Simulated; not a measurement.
# C4O8, r2SCAN: a self-consistent calculation at fixed positions

Program: an electronic-structure code (development build), plane waves with its own PAW datasets. The cell is strained, with displaced atoms. It was generated, and needn't be a real material.

## Input

Lengths are in Å, energies in eV and positions fractional. Keys for the starting density, mixing and convergence are left out.

```yaml
crystal:
  lattice:
    - [5.85918796, -0.02020354, -0.01526003]
    - [-0.02020354, 5.75902825, 0.03389159]
    - [-0.01526003, 0.03389159, 5.66694255]
  atoms:
    - { symbol: C, position: [0.99978419, 0.99663342, 0.99628195] }
    - { symbol: C, position: [0.4911986, 0.99536584, 0.49779129] }
    - { symbol: C, position: [0.50383584, 0.50309521, 0.99873681] }
    - { symbol: C, position: [0.99750128, 0.50223039, 0.5050535] }
    - { symbol: O, position: [0.10168099, 0.10770544, 0.10573713] }
    - { symbol: O, position: [0.39212713, 0.89351215, 0.60631157] }
    - { symbol: O, position: [0.61235149, 0.39594415, 0.89658121] }
    - { symbol: O, position: [0.8943935, 0.60773257, 0.39267698] }
    - { symbol: O, position: [0.89879898, 0.88655745, 0.88859989] }
    - { symbol: O, position: [0.61620579, 0.11338288, 0.38202307] }
    - { symbol: O, position: [0.39033905, 0.60543958, 0.10988356] }
    - { symbol: O, position: [0.10768158, 0.39484036, 0.60366817] }
kpoints:
  mp_grid: { grid: [3, 3, 3], shift: [0.0, 0.5, 0.5] }
magnetization:
  spin_polarized: false
scf:
  occupations: { method: fermi_dirac, width: 0.1229 }
  lower_state_search: "off"
hamiltonian:
  pseudopotentials: { kind: paw }
  xc: r2scan
basis:
  ecutwfc: 500
```

## Result

- Free energy: -5546.0203 eV per cell, -462.1684 eV per atom (its zero depends on the PAW datasets)
- Energy extrapolated to zero smearing: -5546.0203 eV per cell
- Valence electrons: 64
- k-points at the start of the run: 14
- Spin: not polarised

Electrons near each atom are the smooth valence density's integral over a sphere (radii in Å: C 1.06, O 0.95). The spheres may overlap, only waves up to 11 Å⁻¹ are summed, and the values aren't ionic charges.

| Atom | Electrons |
|---|---|
| C 1 | 7.11 |
| C 2 | 6.66 |
| C 3 | 6.92 |
| C 4 | 7.23 |
| O 5 | 6.24 |
| O 6 | 6.32 |
| O 7 | 6.24 |
| O 8 | 6.26 |
| O 9 | 6.27 |
| O 10 | 5.99 |
| O 11 | 6.18 |
| O 12 | 6.29 |

Long-wave Fourier components of the smooth valence density, as its integral over the cell times exp(-iG·r), in electrons:

| h k l | d, Å | Re | Im |
|---|---|---|---|
| 1 0 0 | 5.859 | 0.70 | 0.23 |
| 0 1 0 | 5.759 | -0.43 | 0.29 |
| 0 0 1 | 5.667 | 0.12 | -0.36 |
| 1 -1 0 | 4.121 | -0.15 | -0.36 |
| 1 1 0 | 4.093 | 0.61 | -0.05 |
| 1 0 -1 | 4.084 | -0.44 | -0.23 |
| 0 1 1 | 4.063 | -0.45 | -0.07 |
| 1 0 1 | 4.063 | 0.12 | 0.74 |
| 0 1 -1 | 4.015 | 0.67 | 0.03 |
| 1 -1 -1 | 3.352 | 26.3 | -0.66 |
| 1 1 1 | 3.325 | 27.1 | -0.34 |
| 1 -1 1 | 3.314 | 27.1 | 0.10 |
| 1 1 -1 | 3.311 | 26.2 | 0.29 |
| 2 0 0 | 2.929 | 15.4 | 0.04 |

This state isn't known to be the ground state.
